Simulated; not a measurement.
# In10Ti4, r2SCAN: a self-consistent calculation at fixed positions

Program: an electronic-structure code (development build), plane waves with its own PAW datasets. The cell is disordered. It was generated, and needn't be a real material.

## Input

Lengths are in Å, energies in eV and positions fractional. Keys for the starting density, mixing and convergence are left out.

```yaml
crystal:
  lattice:
    - [7.92225, 0.509608, -0.087973]
    - [1.252079, 6.19552, -0.115761]
    - [-0.601353, 0.627421, 6.862116]
  atoms:
    - { symbol: In, position: [0.911796, 0.408921, 0.619994] }
    - { symbol: In, position: [0.968309, 0.4825, 0.015863] }
    - { symbol: Ti, position: [0.227583, 0.070014, 0.679413] }
    - { symbol: Ti, position: [0.565343, 0.02328, 0.337674] }
    - { symbol: Ti, position: [0.948259, 0.8361, 0.710818] }
    - { symbol: Ti, position: [0.564013, 0.46308, 0.484492] }
    - { symbol: In, position: [0.590786, 0.862998, 0.74831] }
    - { symbol: In, position: [0.929114, 0.778053, 0.299671] }
    - { symbol: In, position: [0.218747, 0.523738, 0.557464] }
    - { symbol: In, position: [0.435234, 0.26123, 0.952842] }
    - { symbol: In, position: [0.793325, 0.16582, 0.944393] }
    - { symbol: In, position: [0.267616, 0.705783, 0.976928] }
    - { symbol: In, position: [0.622143, 0.639814, 0.111955] }
    - { symbol: In, position: [0.189654, 0.042308, 0.255688] }
kpoints:
  mp_grid: { grid: [3, 3, 3], shift: [0.5, 0.0, 0.5] }
magnetization:
  spin_polarized: false
scf:
  occupations: { method: fermi_dirac }
  lower_state_search: "off"
hamiltonian:
  pseudopotentials: { kind: paw }
  xc: r2scan
basis:
  ecutwfc: 500
```

## Result

- Free energy: -66130.2901 eV per cell, -4723.5921 eV per atom (its zero depends on the PAW datasets)
- Energy extrapolated to zero smearing: -66130.0402 eV per cell
- Valence electrons: 178
- k-points at the start of the run: 14
- Spin: not polarised

Electrons near each atom are the smooth valence density's integral over a sphere (radii in Å: In 1.40, Ti 1.40). The spheres may overlap, only waves up to 11 Å⁻¹ are summed, and the values aren't ionic charges.

| Atom | Electrons |
|---|---|
| In 1 | 11.67 |
| In 2 | 11.63 |
| Ti 3 | 10.66 |
| Ti 4 | 10.56 |
| Ti 5 | 10.76 |
| Ti 6 | 10.57 |
| In 7 | 11.61 |
| In 8 | 11.59 |
| In 9 | 11.62 |
| In 10 | 11.59 |
| In 11 | 11.56 |
| In 12 | 11.58 |
| In 13 | 11.62 |
| In 14 | 11.44 |

Long-wave Fourier components of the smooth valence density, as its integral over the cell times exp(-iG·r), in electrons:

| h k l | d, Å | Re | Im |
|---|---|---|---|
| 1 0 0 | 7.618 | 3.34 | 1.94 |
| 0 0 1 | 6.865 | 6.67 | 11.3 |
| 0 1 0 | 6.083 | -1.85 | 10.0 |
| 1 1 0 | 5.528 | -10.2 | 2.18 |
| 1 0 -1 | 5.404 | -6.32 | -0.91 |
| 1 0 1 | 4.842 | -1.40 | 10.5 |
| 0 1 1 | 4.747 | 6.56 | -3.63 |
| 0 1 -1 | 4.381 | -5.50 | 1.20 |
| 1 1 -1 | 4.319 | 8.17 | -1.45 |
| 1 1 1 | 4.292 | 3.07 | -2.98 |
| 1 -1 0 | 4.234 | -3.64 | -10.9 |
| 2 0 0 | 3.809 | 7.17 | -4.47 |
| 1 -1 -1 | 3.809 | 2.10 | 13.6 |
| 2 1 0 | 3.704 | -1.30 | -4.37 |

This state isn't known to be the ground state.
